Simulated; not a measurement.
# H4Br4AlLi2Au, PBE: a self-consistent calculation at fixed positions

Program: an electronic-structure code (development build), plane waves with its own PAW datasets. The cell is a stack of two films. It was generated, and needn't be a real material.

## Input

Lengths are in Å, energies in eV and positions fractional. Keys for the starting density, mixing and convergence are left out.

```yaml
crystal:
  lattice:
    - [5.945419, -0.069062, -0.079989]
    - [-0.049562, 4.33204, 0.005093]
    - [-0.146607, 0.013007, 10.961202]
  atoms:
    - { symbol: H, position: [0.011983, 0.687307, 0.030276] }
    - { symbol: H, position: [0.016416, 0.795722, 0.374479] }
    - { symbol: H, position: [0.5117, 0.554992, 0.0798] }
    - { symbol: H, position: [0.506545, 0.669834, 0.427277] }
    - { symbol: Br, position: [0.191758, 0.966193, 0.313555] }
    - { symbol: Br, position: [0.190776, 0.077309, 0.659524] }
    - { symbol: Br, position: [0.690876, 0.400654, 0.145386] }
    - { symbol: Br, position: [0.687968, 0.517795, 0.490235] }
    - { symbol: Al, position: [0.366305, 0.405016, 0.836116] }
    - { symbol: Li, position: [0.863693, 0.401648, 0.834438] }
    - { symbol: Li, position: [0.614385, 0.912074, 0.836241] }
    - { symbol: Au, position: [0.11095, 0.897858, 0.840477] }
kpoints:
  mp_grid: { grid: [3, 4, 2], shift: [0.5, 0.0, 0.0] }
magnetization:
  spin_polarized: false
scf:
  occupations: { method: fermi_dirac }
  lower_state_search: "off"
hamiltonian:
  pseudopotentials: { kind: paw }
  xc: pbe
basis:
  ecutwfc: 420
```

## Result

- Free energy: -25291.2689 eV per cell, -2107.6057 eV per atom (its zero depends on the PAW datasets)
- Energy extrapolated to zero smearing: -25291.2197 eV per cell
- Valence electrons: 60
- k-points at the start of the run: 14
- Spin: not polarised

Electrons near each atom are the smooth valence density's integral over a sphere (radii in Å: H 0.66, Br 1.40, Al 1.40, Li 1.40, Au 1.40). The spheres may overlap, only waves up to 11 Å⁻¹ are summed, and the values aren't ionic charges.

| Atom | Electrons |
|---|---|
| H 1 | 0.47 |
| H 2 | 0.68 |
| H 3 | 0.68 |
| H 4 | 0.68 |
| Br 5 | 6.18 |
| Br 6 | 6.41 |
| Br 7 | 6.16 |
| Br 8 | 6.19 |
| Al 9 | 2.01 |
| Li 10 | 2.70 |
| Li 11 | 2.64 |
| Au 12 | 18.08 |

Long-wave Fourier components of the smooth valence density, as its integral over the cell times exp(-iG·r), in electrons:

| h k l | d, Å | Re | Im |
|---|---|---|---|
| 0 0 1 | 10.958 | 5.79 | 14.7 |
| 1 0 0 | 5.943 | 11.1 | -8.68 |
| 0 0 2 | 5.479 | -10.2 | 15.6 |
| 1 0 -1 | 5.284 | -5.23 | -12.5 |
| 1 0 1 | 5.166 | 15.8 | 8.78 |
| 0 1 0 | 4.331 | 10.0 | 7.10 |
| 1 0 -2 | 4.083 | -16.4 | -0.34 |
| 0 1 1 | 4.031 | -1.48 | 14.4 |
| 0 1 -1 | 4.025 | 8.51 | -8.70 |
| 1 0 2 | 3.975 | 1.95 | 20.4 |
| 0 0 3 | 3.653 | -17.4 | -0.36 |
| 1 -1 0 | 3.539 | 6.35 | -24.8 |
| 1 1 0 | 3.462 | 17.4 | -12.9 |
| 0 1 2 | 3.401 | -22.0 | 10.3 |

This state isn't known to be the ground state.
